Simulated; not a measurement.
# O4PrClBi2, r2SCAN: a self-consistent calculation at fixed positions

Program: an electronic-structure code (development build), plane waves with its own PAW datasets. The cell matches entry 1526486 of the Crystallography Open Database, at 1.035 times its volume per atom.

## Input

Lengths are in Å, energies in eV and positions fractional. Keys for the starting density, mixing and convergence are left out.

```yaml
crystal:
  lattice:
    - [3.963361, 0.0, 0.0]
    - [0.0, 3.963361, 0.0]
    - [0.0, 0.0, 9.105291]
  atoms:
    - { symbol: O, position: [0.5, 0.0, 0.839] }
    - { symbol: O, position: [0.0, 0.5, 0.839] }
    - { symbol: O, position: [0.5, 0.0, 0.161] }
    - { symbol: O, position: [0.0, 0.5, 0.161] }
    - { symbol: Pr, position: [0.0, 0.0, 0.0] }
    - { symbol: Cl, position: [0.0, 0.0, 0.5] }
    - { symbol: Bi, position: [0.5, 0.5, 0.7151] }
    - { symbol: Bi, position: [0.5, 0.5, 0.2849] }
kpoints:
  mp_grid: { grid: [5, 5, 2], shift: [0.0, 0.0, 0.5] }
magnetization:
  spin_polarized: false
scf:
  occupations: { method: fermi_dirac }
  lower_state_search: standard
hamiltonian:
  pseudopotentials: { kind: paw }
  xc: r2scan
basis:
  ecutwfc: 500
```

## Result

- Free energy: -35134.1699 eV per cell, -4391.7712 eV per atom (its zero depends on the PAW datasets)
- Energy extrapolated to zero smearing: -35133.9787 eV per cell
- Valence electrons: 74
- k-points at the start of the run: 25 (the crystal's symmetry wasn't imposed)
- Spin: not polarised

Electrons near each atom are the smooth valence density's integral over a sphere (radii in Å: O 0.95, Pr 1.40, Cl 1.28, Bi 1.40). The spheres may overlap, only waves up to 11 Å⁻¹ are summed, and the values aren't ionic charges.

| Atom | Electrons |
|---|---|
| O 1 | 5.69 |
| O 2 | 5.69 |
| O 3 | 5.69 |
| O 4 | 5.69 |
| Pr 5 | 10.34 |
| Cl 6 | 6.19 |
| Bi 7 | 12.62 |
| Bi 8 | 12.62 |

Long-wave Fourier components of the smooth valence density, as its integral over the cell times exp(-iG·r), in electrons:

| h k l | d, Å | Re | Im |
|---|---|---|---|
| 0 0 1 | 9.105 | 11.5 | 0.00 |
| 0 0 2 | 4.553 | -15.1 | 0.00 |
| 0 1 0 | 3.963 | -7.24 | 0.00 |
| 1 0 0 | 3.963 | -7.24 | 0.00 |
| 0 1 1 | 3.634 | 6.79 | 0.00 |
| 0 1 -1 | 3.634 | 6.79 | 0.00 |
| 1 0 1 | 3.634 | 6.79 | 0.00 |
| 1 0 -1 | 3.634 | 6.79 | 0.00 |
| 0 0 3 | 3.035 | -6.44 | 0.00 |
| 0 1 2 | 2.989 | 23.2 | 0.00 |
| 0 1 -2 | 2.989 | 23.2 | 0.00 |
| 1 0 2 | 2.989 | 23.2 | 0.00 |
| 1 0 -2 | 2.989 | 23.2 | 0.00 |
| 1 1 0 | 2.803 | 5.44 | 0.00 |

This state isn't known to be the ground state.
